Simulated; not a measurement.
# As2Ir2Ba, PBE: a self-consistent calculation at fixed positions

Program: an electronic-structure code (development build), plane waves with its own PAW datasets. The cell is a known structure type with other elements put in, then strained and with its atoms displaced. It was generated, and needn't be a real material.

## Input

Lengths are in Å, energies in eV and positions fractional. Keys for the starting density, mixing and convergence are left out.

```yaml
crystal:
  lattice:
    - [0.00017, 4.131972, -0.002767]
    - [4.150062, 0.00017, -0.006378]
    - [2.085276, 2.070479, -6.583128]
  atoms:
    - { symbol: As, position: [0.358451, 0.349743, 0.294159] }
    - { symbol: As, position: [0.64897, 0.667456, 0.712359] }
    - { symbol: Ir, position: [0.743662, 0.253282, 0.49572] }
    - { symbol: Ir, position: [0.262323, 0.751943, 0.49969] }
    - { symbol: Ba, position: [0.987338, 0.002621, 0.004353] }
kpoints:
  mp_grid: { grid: [5, 5, 3], shift: [0.5, 0.5, 0.5] }
magnetization:
  spin_polarized: false
scf:
  occupations: { method: fermi_dirac }
  lower_state_search: "off"
hamiltonian:
  pseudopotentials: { kind: paw }
  xc: pbe
basis:
  ecutwfc: 420
```

## Result

- Free energy: -39535.5553 eV per cell, -7907.1111 eV per atom (its zero depends on the PAW datasets)
- Energy extrapolated to zero smearing: -39535.5171 eV per cell
- Valence electrons: 74
- k-points at the start of the run: 38
- Spin: not polarised

Electrons near each atom are the smooth valence density's integral over a sphere (radii in Å: As 1.40, Ir 1.40, Ba 1.40). The spheres may overlap, only waves up to 11 Å⁻¹ are summed, and the values aren't ionic charges.

| Atom | Electrons |
|---|---|
| As 1 | 14.45 |
| As 2 | 14.35 |
| Ir 3 | 16.08 |
| Ir 4 | 16.07 |
| Ba 5 | 7.36 |

Long-wave Fourier components of the smooth valence density, as its integral over the cell times exp(-iG·r), in electrons:

| h k l | d, Å | Re | Im |
|---|---|---|---|
| 0 0 1 | 6.579 | -29.4 | -0.51 |
| 0 1 1 | 3.961 | -10.9 | 0.95 |
| 0 1 0 | 3.954 | -7.65 | 0.60 |
| 1 0 1 | 3.944 | -7.38 | 0.89 |
| 1 0 0 | 3.941 | -10.7 | 0.77 |
| 0 0 2 | 3.289 | 6.86 | 1.17 |
| 0 1 2 | 3.019 | 21.5 | -1.91 |
| 0 1 -1 | 3.010 | 22.7 | -0.61 |
| 1 0 2 | 3.010 | 20.1 | -1.11 |
| 1 0 -1 | 3.005 | 22.7 | 0.28 |
| 1 1 1 | 2.928 | 3.47 | -1.42 |
| 1 -1 0 | 2.928 | 3.51 | 0.97 |
| 1 1 2 | 2.678 | 17.1 | 0.29 |
| 1 -1 -1 | 2.676 | 17.1 | -0.13 |

This state isn't known to be the ground state.
